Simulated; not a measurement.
# Cl8Cu2Zn4, PBE: a self-consistent calculation at fixed positions

Program: an electronic-structure code (development build), plane waves with its own PAW datasets. The cell is a known structure type with other elements put in, at an estimated volume. It was generated, and needn't be a real material.

## Input

Lengths are in Å, energies in eV and positions fractional. Keys for the starting density, mixing and convergence are left out.

```yaml
crystal:
  lattice:
    - [0.0, 6.419441, 0.0]
    - [6.927858, -3.20972, 0.0]
    - [0.0, 0.0, -6.410521]
  atoms:
    - { symbol: Cl, position: [0.1496, 0.2992, 0.0] }
    - { symbol: Cl, position: [0.3504, 0.7008, 0.5] }
    - { symbol: Cl, position: [0.8504, 0.7008, 0.0] }
    - { symbol: Cl, position: [0.6496, 0.2992, 0.5] }
    - { symbol: Cl, position: [0.234, 0.0, 0.768] }
    - { symbol: Cl, position: [0.266, 0.0, 0.268] }
    - { symbol: Cl, position: [0.766, 0.0, 0.232] }
    - { symbol: Cl, position: [0.734, 0.0, 0.732] }
    - { symbol: Cu, position: [0.0, 0.0, 0.0] }
    - { symbol: Cu, position: [0.5, 0.0, 0.5] }
    - { symbol: Zn, position: [0.3584, 0.7168, 0.0] }
    - { symbol: Zn, position: [0.1416, 0.2832, 0.5] }
    - { symbol: Zn, position: [0.6416, 0.2832, 0.0] }
    - { symbol: Zn, position: [0.8584, 0.7168, 0.5] }
kpoints:
  mp_grid: { grid: [3, 3, 3], shift: [0.0, 0.0, 0.5] }
magnetization:
  spin_polarized: false
scf:
  occupations: { method: fermi_dirac }
  lower_state_search: "off"
hamiltonian:
  pseudopotentials: { kind: paw }
  xc: pbe
basis:
  ecutwfc: 420
```

## Result

- Free energy: -35163.3593 eV per cell, -2511.6685 eV per atom (its zero depends on the PAW datasets)
- Energy extrapolated to zero smearing: -35163.2677 eV per cell
- Valence electrons: 142
- k-points at the start of the run: 8
- Spin: not polarised

Electrons near each atom are the smooth valence density's integral over a sphere (radii in Å: Cl 1.28, Cu 1.40, Zn 1.40). The spheres may overlap, only waves up to 11 Å⁻¹ are summed, and the values aren't ionic charges.

| Atom | Electrons |
|---|---|
| Cl 1 | 6.30 |
| Cl 2 | 6.30 |
| Cl 3 | 6.30 |
| Cl 4 | 6.30 |
| Cl 5 | 6.36 |
| Cl 6 | 6.36 |
| Cl 7 | 6.36 |
| Cl 8 | 6.36 |
| Cu 9 | 19.67 |
| Cu 10 | 19.67 |
| Zn 11 | 10.71 |
| Zn 12 | 10.71 |
| Zn 13 | 10.71 |
| Zn 14 | 10.71 |

Long-wave Fourier components of the smooth valence density, as its integral over the cell times exp(-iG·r), in electrons:

| h k l | d, Å | Re | Im |
|---|---|---|---|
| 0 1 0 | 6.928 | 43.7 | 0.00 |
| 1 0 1 | 4.311 | 20.2 | 0.00 |
| 1 0 -1 | 4.311 | 20.2 | 0.00 |
| 1 -1 1 | 4.311 | 20.2 | 0.00 |
| 1 -1 -1 | 4.311 | 20.2 | 0.00 |
| 0 2 0 | 3.464 | 0.80 | 0.00 |
| 1 1 1 | 3.236 | 46.3 | 0.00 |
| 1 1 -1 | 3.236 | 46.3 | 0.00 |
| 1 -2 1 | 3.236 | 46.3 | 0.00 |
| 1 -2 -1 | 3.236 | 46.3 | 0.00 |
| 2 -1 0 | 3.210 | 64.7 | 0.00 |
| 0 0 2 | 3.205 | 64.7 | 0.00 |
| 2 0 0 | 2.912 | 4.53 | 0.00 |
| 2 -2 0 | 2.912 | 4.53 | 0.00 |

This state isn't known to be the ground state.
